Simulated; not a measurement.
# Ge2Lu2Ag2, PBE: a self-consistent calculation at fixed positions

Program: an electronic-structure code (development build), plane waves with its own PAW datasets. The cell is a known structure type with other elements put in, then strained and with its atoms displaced. It was generated, and needn't be a real material.

## Input

Lengths are in Å, energies in eV and positions fractional. Keys for the starting density, mixing and convergence are left out.

```yaml
crystal:
  lattice:
    - [4.1345, 0.03036, -0.065233]
    - [-2.040958, 3.809861, 0.002609]
    - [-0.101783, -0.054064, 6.756798]
  atoms:
    - { symbol: Ge, position: [0.372845, 0.716717, 0.246081] }
    - { symbol: Ge, position: [0.622938, 0.35749, 0.770606] }
    - { symbol: Lu, position: [0.944479, 0.99906, 0.002097] }
    - { symbol: Lu, position: [0.008175, 0.022024, 0.464526] }
    - { symbol: Ag, position: [0.305446, 0.665066, 0.679947] }
    - { symbol: Ag, position: [0.692379, 0.339244, 0.204154] }
kpoints:
  mp_grid: { grid: [5, 5, 3], shift: [0.0, 0.0, 0.0] }
magnetization:
  spin_polarized: false
scf:
  occupations: { method: fermi_dirac }
  lower_state_search: "off"
hamiltonian:
  pseudopotentials: { kind: paw }
  xc: pbe
basis:
  ecutwfc: 420
```

## Result

- Free energy: -53237.1842 eV per cell, -8872.8640 eV per atom (its zero depends on the PAW datasets)
- Energy extrapolated to zero smearing: -53237.1617 eV per cell
- Valence electrons: 116
- k-points at the start of the run: 38
- Spin: not polarised

Electrons near each atom are the smooth valence density's integral over a sphere (radii in Å: Ge 1.40, Lu 1.40, Ag 1.40). The spheres may overlap, only waves up to 11 Å⁻¹ are summed, and the values aren't ionic charges.

| Atom | Electrons |
|---|---|
| Ge 1 | 13.45 |
| Ge 2 | 13.27 |
| Lu 3 | 23.10 |
| Lu 4 | 23.06 |
| Ag 5 | 18.44 |
| Ag 6 | 18.57 |

Long-wave Fourier components of the smooth valence density, as the integral over the cell of the density times exp(-iG·r), in electrons:

| h k l | d, Å | Re | Im |
|---|---|---|---|
| 0 0 1 | 6.754 | 0.07 | -6.35 |
| 0 1 0 | 3.824 | 14.3 | -0.16 |
| 1 0 0 | 3.657 | 11.8 | 5.29 |
| 1 -1 0 | 3.615 | 12.1 | 5.95 |
| 0 0 2 | 3.377 | -5.61 | -8.37 |
| 0 1 -1 | 3.350 | 4.66 | 1.36 |
| 0 1 1 | 3.306 | -3.36 | -14.3 |
| 1 0 -1 | 3.264 | -10.0 | 20.7 |
| 1 -1 -1 | 3.213 | 1.05 | -4.49 |
| 1 0 1 | 3.170 | 7.60 | 12.6 |
| 1 -1 1 | 3.162 | 0.02 | -3.38 |
| 0 1 -2 | 2.551 | 39.5 | -14.4 |
| 1 0 -2 | 2.525 | 49.6 | -7.02 |
| 0 1 2 | 2.512 | 49.5 | 10.2 |

This state isn't known to be the ground state.
